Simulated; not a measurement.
# Ag6Tb6Ge6, PBE: a self-consistent calculation at fixed positions

Program: an electronic-structure code (development build), plane waves with its own PAW datasets. The cell is a slab in vacuum. It was generated, and needn't be a real material.

## Input

Lengths are in Å, energies in eV and positions fractional. Keys for the starting density, mixing and convergence are left out.

```yaml
crystal:
  lattice:
    - [7.056672, 0.0, 0.0]
    - [-3.462469, -5.951957, 0.0]
    - [0.0, 0.0, 17.179534]
  atoms:
    - { symbol: Ag, position: [0.007117, 0.004317, 0.172941] }
    - { symbol: Ag, position: [0.011419, 0.016301, 0.398062] }
    - { symbol: Tb, position: [0.012208, 0.593663, 0.171871] }
    - { symbol: Tb, position: [0.029955, 0.619764, 0.39892] }
    - { symbol: Tb, position: [0.423858, 0.419122, 0.169841] }
    - { symbol: Tb, position: [0.436511, 0.424486, 0.39799] }
    - { symbol: Tb, position: [0.600178, 0.005704, 0.174522] }
    - { symbol: Tb, position: [0.605639, 0.00994, 0.393638] }
    - { symbol: Ge, position: [0.999005, 0.238693, 0.05801] }
    - { symbol: Ge, position: [0.021327, 0.265959, 0.28297] }
    - { symbol: Ge, position: [0.74957, 0.763719, 0.056118] }
    - { symbol: Ge, position: [0.765092, 0.766242, 0.280831] }
    - { symbol: Ge, position: [0.248451, 0.002134, 0.053384] }
    - { symbol: Ge, position: [0.271624, 0.022428, 0.287066] }
    - { symbol: Ag, position: [0.677615, 0.338114, 0.053512] }
    - { symbol: Ag, position: [0.674561, 0.347167, 0.283325] }
    - { symbol: Ag, position: [0.343647, 0.675548, 0.057302] }
    - { symbol: Ag, position: [0.363338, 0.692523, 0.285986] }
kpoints:
  mp_grid: { grid: [3, 3, 1], shift: [0.0, 0.0, 0.0] }
magnetization:
  spin_polarized: false
scf:
  occupations: { method: fermi_dirac }
  lower_state_search: "off"
hamiltonian:
  pseudopotentials: { kind: paw }
  xc: pbe
basis:
  ecutwfc: 420
```

## Result

- Free energy: -130944.8892 eV per cell, -7274.7161 eV per atom (its zero depends on the PAW datasets)
- Energy extrapolated to zero smearing: -130942.4078 eV per cell
- Valence electrons: 312
- k-points at the start of the run: 5
- Spin: not polarised

Electrons near each atom are the smooth valence density's integral over a sphere (radii in Å: Ag 1.40, Tb 1.40, Ge 1.40). The spheres may overlap, only waves up to 11 Å⁻¹ are summed, and the values aren't ionic charges.

| Atom | Electrons |
|---|---|
| Ag 1 | 18.56 |
| Ag 2 | 18.31 |
| Tb 3 | 17.03 |
| Tb 4 | 16.94 |
| Tb 5 | 17.05 |
| Tb 6 | 16.96 |
| Tb 7 | 17.09 |
| Tb 8 | 17.01 |
| Ge 9 | 12.84 |
| Ge 10 | 13.08 |
| Ge 11 | 12.83 |
| Ge 12 | 13.17 |
| Ge 13 | 12.77 |
| Ge 14 | 13.13 |
| Ag 15 | 18.16 |
| Ag 16 | 18.48 |
| Ag 17 | 18.21 |
| Ag 18 | 18.50 |

Long-wave Fourier components of the smooth valence density, as its integral over the cell times exp(-iG·r), in electrons:

| h k l | d, Å | Re | Im |
|---|---|---|---|
| 0 0 1 | 17.180 | 32.9 | -215 |
| 0 0 2 | 8.590 | -31.3 | -7.73 |
| 1 0 0 | 6.100 | -0.49 | 1.37 |
| 1 -1 0 | 6.041 | 4.82 | 1.66 |
| 0 1 0 | 5.952 | 6.97 | 1.74 |
| 1 0 1 | 5.748 | -3.10 | 2.62 |
| 1 0 -1 | 5.748 | -5.40 | 1.69 |
| 0 0 3 | 5.726 | 36.6 | -58.6 |
| 1 -1 1 | 5.699 | -3.18 | -2.30 |
| 1 -1 -1 | 5.699 | -6.54 | 5.46 |
| 0 1 1 | 5.624 | -3.40 | -5.82 |
| 0 1 -1 | 5.624 | -5.68 | 4.83 |
| 1 0 2 | 4.973 | 3.53 | -1.84 |
| 1 0 -2 | 4.973 | 0.14 | -0.57 |

This state isn't known to be the ground state.
